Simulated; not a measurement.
# Si6Ir8Zn2, PBE: a self-consistent calculation at fixed positions

Program: an electronic-structure code (development build), plane waves with its own PAW datasets. The cell is a known structure type with other elements put in, at an estimated volume. It was generated, and needn't be a real material.

## Input

Lengths are in Å, energies in eV and positions fractional. Keys for the starting density, mixing and convergence are left out.

```yaml
crystal:
  lattice:
    - [3.058585, 0.0, 0.0]
    - [0.0, 25.319249, 0.0]
    - [0.0, 0.0, 3.080216]
  atoms:
    - { symbol: Si, position: [0.0, 0.1224, 0.0] }
    - { symbol: Si, position: [0.0, 0.8776, 0.0] }
    - { symbol: Ir, position: [0.0, 0.30476, 0.0] }
    - { symbol: Ir, position: [0.0, 0.69524, 0.0] }
    - { symbol: Si, position: [0.0, 0.235, 0.5] }
    - { symbol: Si, position: [0.0, 0.765, 0.5] }
    - { symbol: Ir, position: [0.5, 0.80476, 0.0] }
    - { symbol: Ir, position: [0.5, 0.19524, 0.0] }
    - { symbol: Ir, position: [0.5, 0.91598, 0.5] }
    - { symbol: Ir, position: [0.5, 0.08402, 0.5] }
    - { symbol: Zn, position: [0.5, 0.5, 0.0] }
    - { symbol: Ir, position: [0.0, 0.41598, 0.5] }
    - { symbol: Ir, position: [0.0, 0.58402, 0.5] }
    - { symbol: Si, position: [0.5, 0.6224, 0.0] }
    - { symbol: Si, position: [0.5, 0.3776, 0.0] }
    - { symbol: Zn, position: [0.0, 0.0, 0.0] }
kpoints:
  mp_grid: { grid: [6, 1, 6], shift: [0.0, 0.5, 0.0] }
magnetization:
  spin_polarized: false
scf:
  occupations: { method: fermi_dirac, width: 0.0667 }
  lower_state_search: "off"
hamiltonian:
  pseudopotentials: { kind: paw }
  xc: pbe
basis:
  ecutwfc: 420
```

## Result

- Free energy: -105939.4136 eV per cell, -6621.2133 eV per atom (its zero depends on the PAW datasets)
- Energy extrapolated to zero smearing: -105939.3559 eV per cell
- Valence electrons: 184
- k-points at the start of the run: 16
- Spin: not polarised

Electrons near each atom are the smooth valence density's integral over a sphere (radii in Å: Si 1.40, Ir 1.40, Zn 1.40). The spheres may overlap, only waves up to 11 Å⁻¹ are summed, and the values aren't ionic charges.

| Atom | Electrons |
|---|---|
| Si 1 | 4.35 |
| Si 2 | 4.35 |
| Ir 3 | 16.17 |
| Ir 4 | 16.17 |
| Si 5 | 4.37 |
| Si 6 | 4.37 |
| Ir 7 | 16.48 |
| Ir 8 | 16.48 |
| Ir 9 | 16.22 |
| Ir 10 | 16.22 |
| Zn 11 | 10.97 |
| Ir 12 | 16.21 |
| Ir 13 | 16.21 |
| Si 14 | 4.34 |
| Si 15 | 4.34 |
| Zn 16 | 10.96 |

Long-wave Fourier components of the smooth valence density, as its integral over the cell times exp(-iG·r), in electrons:

| h k l | d, Å | Re | Im |
|---|---|---|---|
| 0 1 0 | 25.319 | 0.74 | 0.00 |
| 0 2 0 | 12.660 | -1.86 | 0.00 |
| 0 3 0 | 8.440 | -1.82 | 0.00 |
| 0 4 0 | 6.330 | -3.85 | 0.00 |
| 0 5 0 | 5.064 | 2.19 | 0.00 |
| 0 6 0 | 4.220 | -11.7 | 0.00 |
| 0 7 0 | 3.617 | -1.94 | 0.00 |
| 0 8 0 | 3.165 | -34.2 | 0.00 |
| 0 0 1 | 3.080 | 19.2 | 0.00 |
| 1 0 0 | 3.059 | 2.11 | 0.00 |
| 0 1 1 | 3.058 | -0.19 | 0.00 |
| 0 1 -1 | 3.058 | -0.19 | 0.00 |
| 1 1 0 | 3.037 | -28.3 | 0.00 |
| 1 -1 0 | 3.037 | -28.3 | 0.00 |

This state isn't known to be the ground state.
